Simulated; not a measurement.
# CdIr5, a composed functional: a self-consistent calculation at fixed positions

Program: an electronic-structure code (development build), plane waves with its own PAW datasets. The cell is a known structure type with other elements put in, at an estimated volume. It was generated, and needn't be a real material.

## Input

Lengths are in Å, energies in eV and positions fractional. Keys for the starting density, mixing and convergence are left out.

```yaml
crystal:
  lattice:
    - [2.587591, 4.481835, 0.0]
    - [-2.587591, 4.481835, 0.0]
    - [0.0, 0.0, 4.243301]
  atoms:
    - { symbol: Cd, position: [0.0, 0.0, 0.0] }
    - { symbol: Ir, position: [0.5, 0.5, 0.5] }
    - { symbol: Ir, position: [0.5, 0.0, 0.5] }
    - { symbol: Ir, position: [0.0, 0.5, 0.5] }
    - { symbol: Ir, position: [0.3333, 0.3334, 0.0] }
    - { symbol: Ir, position: [0.6666, 0.6667, 0.0] }
kpoints:
  mp_grid: { grid: [2, 2, 3], shift: [0, 0, 0] }
magnetization:
  spin_polarized: false
scf:
  occupations: { method: fermi_dirac, width: 0.0216 }
hamiltonian:
  pseudopotentials: { kind: paw }
  xc:
    exchange: pbe
    correlation: pbe
    exx: [{ coeff: 0.376, omega: 1.037 }, { coeff: 0.084 }]
basis:
  ecutwfc: 420
```

## Result

The hybrid ran on the mesh above. Its free energy and density were then corrected to a 4×4×4 mesh, by adding the change that a PBE run showed between the two meshes.

- Free energy: -67940.8603 eV per cell, -11323.4767 eV per atom (its zero depends on the PAW datasets)
- Valence electrons: 105
- k-points at the start of the run: 6
- Spin: not polarised

Electrons near each atom are the smooth valence density's integral over a sphere (radii in Å: Cd 1.40, Ir 1.40). The spheres may overlap, only waves up to 11 Å⁻¹ are summed, and the values aren't ionic charges.

| Atom | Electrons |
|---|---|
| Cd 1 | 18.60 |
| Ir 2 | 16.34 |
| Ir 3 | 16.35 |
| Ir 4 | 16.35 |
| Ir 5 | 16.21 |
| Ir 6 | 16.21 |

Long-wave Fourier components of the smooth valence density, as its integral over the cell times exp(-iG·r), in electrons:

| h k l | d, Å | Re | Im |
|---|---|---|---|
| 0 1 0 | 4.482 | -9.88 | 0.00 |
| 1 0 0 | 4.482 | -9.88 | 0.00 |
| 1 1 0 | 4.482 | -9.89 | 0.00 |
| 0 0 1 | 4.243 | 3.20 | 0.00 |
| 0 1 1 | 3.081 | 13.6 | 0.00 |
| 0 1 -1 | 3.081 | 13.6 | 0.00 |
| 1 0 1 | 3.081 | 13.6 | 0.00 |
| 1 0 -1 | 3.081 | 13.6 | 0.00 |
| 1 1 1 | 3.081 | 13.6 | 0.00 |
| 1 1 -1 | 3.081 | 13.6 | 0.00 |
| 1 -1 0 | 2.588 | 20.3 | 0.01 |
| 1 2 0 | 2.588 | 20.3 | -0.01 |
| 2 1 0 | 2.588 | 20.3 | 0.01 |
| 0 2 0 | 2.241 | 24.2 | 0.00 |

This state isn't known to be the ground state.
